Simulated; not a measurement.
# KAl3O7Si3, r2SCAN: a self-consistent calculation at fixed positions

Program: an electronic-structure code (development build), plane waves with its own PAW datasets. The system is an isolated atom, molecule or cluster in a periodic box.

## Input

Lengths are in Å, energies in eV and positions fractional. Keys for the starting density, mixing and convergence are left out.

```yaml
crystal:
  lattice:
    - [11.58471, 0.0, 0.0]
    - [0.0, 13.680305, 0.0]
    - [0.0, 0.0, 15.374016]
  atoms:
    - { symbol: K, position: [0.615308045, 0.505145604, 0.548946009] }
    - { symbol: Al, position: [0.37141239, 0.497885992, 0.450611272] }
    - { symbol: O, position: [0.468681086, 0.569266033, 0.417010122] }
    - { symbol: O, position: [0.37733182, 0.500429914, 0.560946642] }
    - { symbol: Si, position: [0.375130507, 0.506089014, 0.653323285] }
    - { symbol: O, position: [0.395995166, 0.611869703, 0.675616998] }
    - { symbol: O, position: [0.478649381, 0.445365876, 0.685726932] }
    - { symbol: Si, position: [0.485842598, 0.667092369, 0.373707608] }
    - { symbol: O, position: [0.483774664, 0.659316148, 0.279868636] }
    - { symbol: O, position: [0.392577274, 0.380521839, 0.42323836] }
    - { symbol: Al, position: [0.505198156, 0.685481794, 0.699328078] }
    - { symbol: O, position: [0.62858761, 0.6396775, 0.670037335] }
    - { symbol: Si, position: [0.483101306, 0.314518206, 0.394122964] }
    - { symbol: Al, position: [0.499818178, 0.33326931, 0.720131364] }
kpoints:
  mp_grid: { grid: [1, 1, 1], shift: [0.0, 0.0, 0.0] }
magnetization:
  spin_polarized: true
scf:
  occupations: { method: gaussian, width: 0.0211 }
hamiltonian:
  pseudopotentials: { kind: paw }
  xc: r2scan
total_charge: -1
basis:
  ecutwfc: 500
```

## Result

- Free energy: -9058.5331 eV per cell, -647.0381 eV per atom (its zero depends on the PAW datasets)
- Energy extrapolated to zero smearing: -9058.5331 eV per cell
- Valence electrons: 73
- k-points at the start of the run: 1
- Spin: collinear
- Total spin moment of the cell: about 1.0 μB

Electrons near each atom are the smooth valence density's integral over a sphere (radii in Å: K 1.40, Al 1.40, O 0.95, Si 1.40). The spheres may overlap, only waves up to 11 Å⁻¹ are summed, and the values aren't ionic charges. The spin moments are the program's own, from other spheres that don't overlap.

| Atom | Electrons | Spin moment, μB |
|---|---|---|
| K 1 | 7.85 | 0.01 |
| Al 2 | 4.84 | 0.02 |
| O 3 | 6.09 | -0.02 |
| O 4 | 6.13 | -0.03 |
| Si 5 | 8.28 | -0.04 |
| O 6 | 6.05 | -0.01 |
| O 7 | 6.03 | -0.05 |
| Si 8 | 6.53 | -0.02 |
| O 9 | 5.85 | -0.08 |
| O 10 | 6.06 | 0.07 |
| Al 11 | 3.84 | 0.04 |
| O 12 | 5.69 | 0.07 |
| Si 13 | 4.71 | 0.04 |
| Al 14 | 2.72 | 0.00 |

Long-wave Fourier components of the smooth valence density, as its integral over the cell times exp(-iG·r), in electrons:

| h k l | d, Å | Re | Im |
|---|---|---|---|
| 0 0 1 | 15.374 | -45.2 | 12.0 |
| 0 1 0 | 13.680 | -53.8 | 10.9 |
| 1 0 0 | 11.585 | -59.2 | -9.08 |
| 0 1 1 | 10.220 | 34.2 | -14.7 |
| 0 1 -1 | 10.220 | 37.2 | 8.65 |
| 1 0 1 | 9.252 | 33.7 | -0.99 |
| 1 0 -1 | 9.252 | 37.7 | 13.7 |
| 1 1 0 | 8.841 | 39.8 | -1.16 |
| 1 -1 0 | 8.841 | 46.1 | 16.9 |
| 0 0 2 | 7.687 | -2.38 | -8.31 |
| 1 1 1 | 7.664 | -25.9 | 4.31 |
| 1 1 -1 | 7.664 | -24.5 | -9.83 |
| 1 -1 1 | 7.664 | -29.2 | 0.91 |
| 1 -1 -1 | 7.664 | -31.7 | -16.6 |

This state isn't known to be the ground state.
